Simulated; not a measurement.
# Nb6Tl2, r2SCAN0: a self-consistent calculation at fixed positions

Program: an electronic-structure code (development build), plane waves with its own PAW datasets. The cell matches entry 1521727 of the Crystallography Open Database, at 1.045 times its volume per atom.

## Input

Lengths are in Å, energies in eV and positions fractional. Keys for the starting density, mixing and convergence are left out.

```yaml
crystal:
  lattice:
    - [5.374581, 0.0, 0.0]
    - [0.0, 5.374581, 0.0]
    - [0.0, 0.0, 5.374581]
  atoms:
    - { symbol: Nb, position: [0.25, 0.0, 0.5] }
    - { symbol: Nb, position: [0.5, 0.75, 0.0] }
    - { symbol: Nb, position: [0.75, 0.0, 0.5] }
    - { symbol: Nb, position: [0.5, 0.25, 0.0] }
    - { symbol: Nb, position: [0.0, 0.5, 0.75] }
    - { symbol: Nb, position: [0.0, 0.5, 0.25] }
    - { symbol: Tl, position: [0.0, 0.0, 0.0] }
    - { symbol: Tl, position: [0.5, 0.5, 0.5] }
kpoints:
  mp_grid: { grid: [2, 2, 2], shift: [0, 0, 0] }
magnetization:
  spin_polarized: false
scf:
  occupations: { method: fermi_dirac }
hamiltonian:
  pseudopotentials: { kind: paw }
  xc: r2scan0
basis:
  ecutwfc: 500
```

## Result

The hybrid ran on the mesh above. Its free energy and density were then corrected to a 4×4×4 mesh, by adding the change that an r2SCAN run showed between the two meshes.

- Free energy: -50286.3636 eV per cell, -6285.7954 eV per atom (its zero depends on the PAW datasets)
- Valence electrons: 104
- k-points at the start of the run: 4
- Spin: not polarised

Electrons near each atom are the smooth valence density's integral over a sphere (radii in Å: Nb 1.40, Tl 1.40). The spheres may overlap, only waves up to 11 Å⁻¹ are summed, and the values aren't ionic charges.

| Atom | Electrons |
|---|---|
| Nb 1 | 11.28 |
| Nb 2 | 11.28 |
| Nb 3 | 11.28 |
| Nb 4 | 11.28 |
| Nb 5 | 11.28 |
| Nb 6 | 11.28 |
| Tl 7 | 11.65 |
| Tl 8 | 11.65 |

Long-wave Fourier components of the smooth valence density, as its integral over the cell times exp(-iG·r), in electrons:

| h k l | d, Å | Re | Im |
|---|---|---|---|
| 0 1 1 | 3.800 | 0.26 | 0.00 |
| 0 1 -1 | 3.800 | 0.26 | 0.00 |
| 1 0 1 | 3.800 | 0.26 | 0.00 |
| 1 0 -1 | 3.800 | 0.26 | 0.00 |
| 1 1 0 | 3.800 | 0.26 | 0.00 |
| 1 -1 0 | 3.800 | 0.26 | 0.00 |
| 0 0 2 | 2.687 | 23.9 | 0.00 |
| 0 2 0 | 2.687 | 23.9 | 0.00 |
| 2 0 0 | 2.687 | 23.9 | 0.00 |
| 0 1 2 | 2.404 | 19.9 | 0.00 |
| 0 1 -2 | 2.404 | 19.9 | 0.00 |
| 0 2 1 | 2.404 | -19.9 | 0.00 |
| 0 2 -1 | 2.404 | -19.9 | 0.00 |
| 1 0 2 | 2.404 | -19.9 | 0.00 |

This state isn't known to be the ground state.
